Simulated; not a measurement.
# Zn6C2, r2SCAN: a self-consistent calculation at fixed positions

Program: an electronic-structure code (development build), plane waves with its own PAW datasets. The cell is a known structure type with other elements put in, then strained and with its atoms displaced. It was generated, and needn't be a real material.

## Input

Lengths are in Å, energies in eV and positions fractional. Keys for the starting density, mixing and convergence are left out.

```yaml
crystal:
  lattice:
    - [4.668534, -0.09894, -0.013091]
    - [-0.09894, 4.746409, -0.056709]
    - [-0.013091, -0.056709, 4.838528]
  atoms:
    - { symbol: Zn, position: [0.223202, 0.01812, 0.521658] }
    - { symbol: Zn, position: [0.495739, 0.751492, 0.989539] }
    - { symbol: Zn, position: [0.730104, 0.99742, 0.493622] }
    - { symbol: Zn, position: [0.485533, 0.270419, 0.015597] }
    - { symbol: Zn, position: [0.983729, 0.4774, 0.731522] }
    - { symbol: Zn, position: [0.010291, 0.485649, 0.290758] }
    - { symbol: C, position: [0.042596, 0.024216, 0.993954] }
    - { symbol: C, position: [0.494178, 0.492681, 0.490197] }
kpoints:
  mp_grid: { grid: [4, 4, 4], shift: [0.5, 0.0, 0.0] }
magnetization:
  spin_polarized: false
scf:
  occupations: { method: fermi_dirac, width: 0.036 }
  lower_state_search: "off"
hamiltonian:
  pseudopotentials: { kind: paw }
  xc: r2scan
basis:
  ecutwfc: 500
```

## Result

- Free energy: -20447.9646 eV per cell, -2555.9956 eV per atom (its zero depends on the PAW datasets)
- Energy extrapolated to zero smearing: -20447.9585 eV per cell
- Valence electrons: 80
- k-points at the start of the run: 32
- Spin: not polarised

Electrons near each atom are the smooth valence density's integral over a sphere (radii in Å: Zn 1.40, C 1.06). The spheres may overlap, only waves up to 11 Å⁻¹ are summed, and the values aren't ionic charges.

| Atom | Electrons |
|---|---|
| Zn 1 | 11.38 |
| Zn 2 | 11.27 |
| Zn 3 | 11.30 |
| Zn 4 | 11.35 |
| Zn 5 | 11.39 |
| Zn 6 | 11.40 |
| C 7 | 3.27 |
| C 8 | 3.26 |

Long-wave Fourier components of the smooth valence density, as its integral over the cell times exp(-iG·r), in electrons:

| h k l | d, Å | Re | Im |
|---|---|---|---|
| 0 0 1 | 4.837 | -3.76 | 0.84 |
| 0 1 0 | 4.742 | -1.14 | -3.90 |
| 1 0 0 | 4.665 | 0.29 | -1.69 |
| 0 1 -1 | 3.428 | -9.56 | 0.01 |
| 1 -1 0 | 3.398 | -9.45 | 1.95 |
| 1 0 -1 | 3.369 | -16.5 | -2.70 |
| 1 0 1 | 3.348 | -16.3 | -0.73 |
| 0 1 1 | 3.347 | -11.1 | 2.08 |
| 1 1 0 | 3.258 | -12.8 | -3.25 |
| 1 -1 1 | 2.797 | 4.09 | -0.92 |
| 1 -1 -1 | 2.764 | 2.15 | -0.51 |
| 1 1 -1 | 2.729 | -0.52 | -0.76 |
| 1 1 1 | 2.677 | 8.29 | -0.63 |
| 0 0 2 | 2.419 | 18.9 | 0.36 |

This state isn't known to be the ground state.
